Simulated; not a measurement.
# C4O8, PBE: a self-consistent calculation at fixed positions

Program: an electronic-structure code (development build), plane waves with its own PAW datasets. The cell is strained, with displaced atoms. It was generated, and needn't be a real material.

## Input

Lengths are in Å, energies in eV and positions fractional. Keys for the starting density, mixing and convergence are left out.

```yaml
crystal:
  lattice:
    - [5.85693108, -0.06355113, -0.09756701]
    - [-0.06355113, 5.84288291, 0.04578973]
    - [-0.09756701, 0.04578973, 5.81160492]
  atoms:
    - { symbol: C, position: [0.9995683, 0.99584952, 0.9987041] }
    - { symbol: C, position: [0.48095291, 0.00469824, 0.50421352] }
    - { symbol: C, position: [0.50868777, 0.49969219, 0.9970593] }
    - { symbol: C, position: [0.0004934, 0.49136914, 0.51092816] }
    - { symbol: O, position: [0.11413623, 0.11282019, 0.08476433] }
    - { symbol: O, position: [0.37861057, 0.88725238, 0.61965344] }
    - { symbol: O, position: [0.61404734, 0.38666725, 0.88507607] }
    - { symbol: O, position: [0.86842542, 0.61071667, 0.40047669] }
    - { symbol: O, position: [0.90619329, 0.88917124, 0.88745302] }
    - { symbol: O, position: [0.60528841, 0.11055206, 0.39160304] }
    - { symbol: O, position: [0.38928492, 0.61204807, 0.12189702] }
    - { symbol: O, position: [0.09954774, 0.39852661, 0.59799635] }
kpoints:
  mp_grid: { grid: [3, 3, 3], shift: [0.0, 0.0, 0.0] }
magnetization:
  spin_polarized: false
scf:
  occupations: { method: cold, width: 0.0211 }
  lower_state_search: "off"
hamiltonian:
  pseudopotentials: { kind: paw }
  xc: pbe
basis:
  ecutwfc: 420
```

## Result

- Free energy: -5532.6479 eV per cell, -461.0540 eV per atom (its zero depends on the PAW datasets)
- Energy extrapolated to zero smearing: -5532.6479 eV per cell
- Valence electrons: 64
- k-points at the start of the run: 14
- Spin: not polarised

Electrons near each atom are the smooth valence density's integral over a sphere (radii in Å: C 1.06, O 0.95). The spheres may overlap, only waves up to 11 Å⁻¹ are summed, and the values aren't ionic charges.

| Atom | Electrons |
|---|---|
| C 1 | 7.31 |
| C 2 | 6.22 |
| C 3 | 5.79 |
| C 4 | 7.15 |
| O 5 | 6.24 |
| O 6 | 6.07 |
| O 7 | 6.03 |
| O 8 | 5.95 |
| O 9 | 6.29 |
| O 10 | 6.01 |
| O 11 | 5.87 |
| O 12 | 6.52 |

Long-wave Fourier components of the smooth valence density, as its integral over the cell times exp(-iG·r), in electrons:

| h k l | d, Å | Re | Im |
|---|---|---|---|
| 1 0 0 | 5.854 | 0.29 | -0.20 |
| 0 1 0 | 5.841 | -0.20 | 0.14 |
| 0 0 1 | 5.809 | -0.23 | 1.13 |
| 1 0 -1 | 4.193 | 0.20 | -2.15 |
| 1 -1 0 | 4.180 | -0.10 | -1.87 |
| 0 1 1 | 4.151 | 1.37 | 0.44 |
| 1 1 0 | 4.091 | 0.53 | -1.49 |
| 0 1 -1 | 4.088 | 1.36 | -1.11 |
| 1 0 1 | 4.056 | 0.79 | 0.72 |
| 1 -1 -1 | 3.450 | 25.3 | 0.53 |
| 1 1 -1 | 3.365 | 25.9 | -0.55 |
| 1 -1 1 | 3.338 | 27.3 | -0.52 |
| 1 1 1 | 3.325 | 26.5 | 0.57 |
| 2 0 0 | 2.927 | 13.8 | 0.24 |

This state isn't known to be the ground state.
